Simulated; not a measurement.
# SnTl2Cl5Br, PBE: a self-consistent calculation at fixed positions

Program: an electronic-structure code (development build), plane waves with its own PAW datasets. The cell is a crystal's, with a point defect. It was generated, and needn't be a real material.

## Input

Lengths are in Å, energies in eV and positions fractional. Keys for the starting density, mixing and convergence are left out.

```yaml
crystal:
  lattice:
    - [-0.332216, 4.965718, 5.106811]
    - [4.846459, -0.224689, 4.999284]
    - [4.848916, 4.860648, -0.227146]
  atoms:
    - { symbol: Sn, position: [0.992066, 0.015561, 0.996667] }
    - { symbol: Tl, position: [0.250992, 0.239702, 0.245693] }
    - { symbol: Tl, position: [0.75341, 0.747949, 0.754928] }
    - { symbol: Cl, position: [0.756224, 0.237782, 0.234487] }
    - { symbol: Cl, position: [0.241773, 0.753932, 0.24664] }
    - { symbol: Cl, position: [0.235467, 0.770849, 0.756097] }
    - { symbol: Br, position: [0.760353, 0.241991, 0.761341] }
    - { symbol: Cl, position: [0.237201, 0.236962, 0.760219] }
    - { symbol: Cl, position: [0.751266, 0.746414, 0.241737] }
kpoints:
  mp_grid: { grid: [3, 3, 3], shift: [0.0, 0.5, 0.5] }
magnetization:
  spin_polarized: false
scf:
  occupations: { method: cold, width: 0.118 }
  lower_state_search: "off"
hamiltonian:
  pseudopotentials: { kind: paw }
  xc: pbe
total_charge: -2
basis:
  ecutwfc: 420
```

## Result

- Free energy: -37087.8153 eV per cell, -4120.8684 eV per atom (its zero depends on the PAW datasets)
- Energy extrapolated to zero smearing: -37087.8198 eV per cell
- Valence electrons: 84
- k-points at the start of the run: 14
- Spin: not polarised

Electrons near each atom are the smooth valence density's integral over a sphere (radii in Å: Sn 1.40, Tl 1.40, Cl 1.28, Br 1.40). The spheres may overlap, only waves up to 11 Å⁻¹ are summed, and the values aren't ionic charges.

| Atom | Electrons |
|---|---|
| Sn 1 | 12.75 |
| Tl 2 | 11.16 |
| Tl 3 | 11.16 |
| Cl 4 | 6.36 |
| Cl 5 | 6.28 |
| Cl 6 | 6.31 |
| Br 7 | 6.31 |
| Cl 8 | 6.31 |
| Cl 9 | 6.25 |

Long-wave Fourier components of the smooth valence density, as its integral over the cell times exp(-iG·r), in electrons:

| h k l | d, Å | Re | Im |
|---|---|---|---|
| 1 0 0 | 6.060 | 14.0 | 0.30 |
| 0 1 0 | 5.893 | 14.2 | -0.69 |
| 0 0 1 | 5.886 | 14.3 | -0.12 |
| 1 1 1 | 5.547 | 12.3 | -0.61 |
| 1 1 0 | 5.157 | 2.01 | -1.96 |
| 1 0 1 | 5.016 | 2.73 | 2.35 |
| 0 1 1 | 4.997 | 2.07 | -1.22 |
| 1 0 -1 | 3.715 | 16.7 | -0.10 |
| 1 -1 0 | 3.665 | 17.6 | 0.01 |
| 0 1 -1 | 3.645 | 17.5 | -1.72 |
| 2 1 1 | 3.549 | 17.3 | -0.05 |
| 1 2 1 | 3.474 | 16.0 | -1.32 |
| 1 1 2 | 3.428 | 17.0 | 0.71 |
| 1 1 -1 | 3.155 | 7.88 | -0.01 |

This state isn't known to be the ground state.
